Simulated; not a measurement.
# B3BiO6, PBE: a self-consistent calculation at fixed positions

Program: an electronic-structure code (development build), plane waves with its own PAW datasets. The cell is strained, with displaced atoms. It was generated, and needn't be a real material.

## Input

Lengths are in Å, energies in eV and positions fractional. Keys for the starting density, mixing and convergence are left out.

```yaml
crystal:
  lattice:
    - [3.440302, 2.314024, -0.023078]
    - [3.514596, -2.419907, -0.04851]
    - [1.775702, -0.057999, -6.113616]
  atoms:
    - { symbol: B, position: [0.70505, 0.291798, 0.499271] }
    - { symbol: B, position: [0.286238, 0.213596, 0.306334] }
    - { symbol: B, position: [0.808981, 0.699014, 0.688668] }
    - { symbol: Bi, position: [0.987237, 0.022441, 0.000185] }
    - { symbol: O, position: [0.38735, 0.301285, 0.450467] }
    - { symbol: O, position: [0.682127, 0.597589, 0.545343] }
    - { symbol: O, position: [0.508083, 0.082555, 0.13273] }
    - { symbol: O, position: [0.915114, 0.491366, 0.88924] }
    - { symbol: O, position: [0.78299, 0.023562, 0.6827] }
    - { symbol: O, position: [0.968824, 0.205113, 0.310545] }
kpoints:
  mp_grid: { grid: [5, 5, 3], shift: [0.0, 0.0, 0.5] }
magnetization:
  spin_polarized: false
scf:
  occupations: { method: fermi_dirac }
  lower_state_search: "off"
hamiltonian:
  pseudopotentials: { kind: paw }
  xc: pbe
basis:
  ecutwfc: 420
```

## Result

- Free energy: -16273.1816 eV per cell, -1627.3182 eV per atom (its zero depends on the PAW datasets)
- Energy extrapolated to zero smearing: -16273.1816 eV per cell
- Valence electrons: 60
- k-points at the start of the run: 38
- Spin: not polarised

Electrons near each atom are the smooth valence density's integral over a sphere (radii in Å: B 1.15, Bi 1.40, O 0.95). The spheres may overlap, only waves up to 11 Å⁻¹ are summed, and the values aren't ionic charges.

| Atom | Electrons |
|---|---|
| B 1 | 5.90 |
| B 2 | 6.18 |
| B 3 | 5.30 |
| Bi 4 | 13.31 |
| O 5 | 6.16 |
| O 6 | 6.08 |
| O 7 | 6.03 |
| O 8 | 5.97 |
| O 9 | 6.10 |
| O 10 | 6.13 |

Long-wave Fourier components of the smooth valence density, as the integral over the cell of the density times exp(-iG·r), in electrons:

| h k l | d, Å | Re | Im |
|---|---|---|---|
| 0 0 1 | 6.095 | 1.33 | -0.88 |
| 0 1 0 | 3.906 | 9.13 | -13.3 |
| 1 0 0 | 3.809 | 8.66 | 12.2 |
| 0 1 1 | 3.592 | 1.24 | -2.47 |
| 1 0 1 | 3.485 | 2.91 | 1.95 |
| 1 1 1 | 3.357 | 1.86 | -0.58 |
| 1 1 0 | 3.329 | 0.36 | -0.55 |
| 0 1 -1 | 3.052 | 19.3 | 6.13 |
| 0 0 2 | 3.047 | 9.09 | -0.13 |
| 1 0 -1 | 3.024 | 19.8 | -5.80 |
| 1 1 2 | 2.663 | 10.2 | -1.43 |
| 0 1 2 | 2.641 | 3.29 | -7.94 |
| 1 1 -1 | 2.620 | 4.03 | -0.90 |
| 1 0 2 | 2.586 | 5.29 | 7.81 |

This state isn't known to be the ground state.
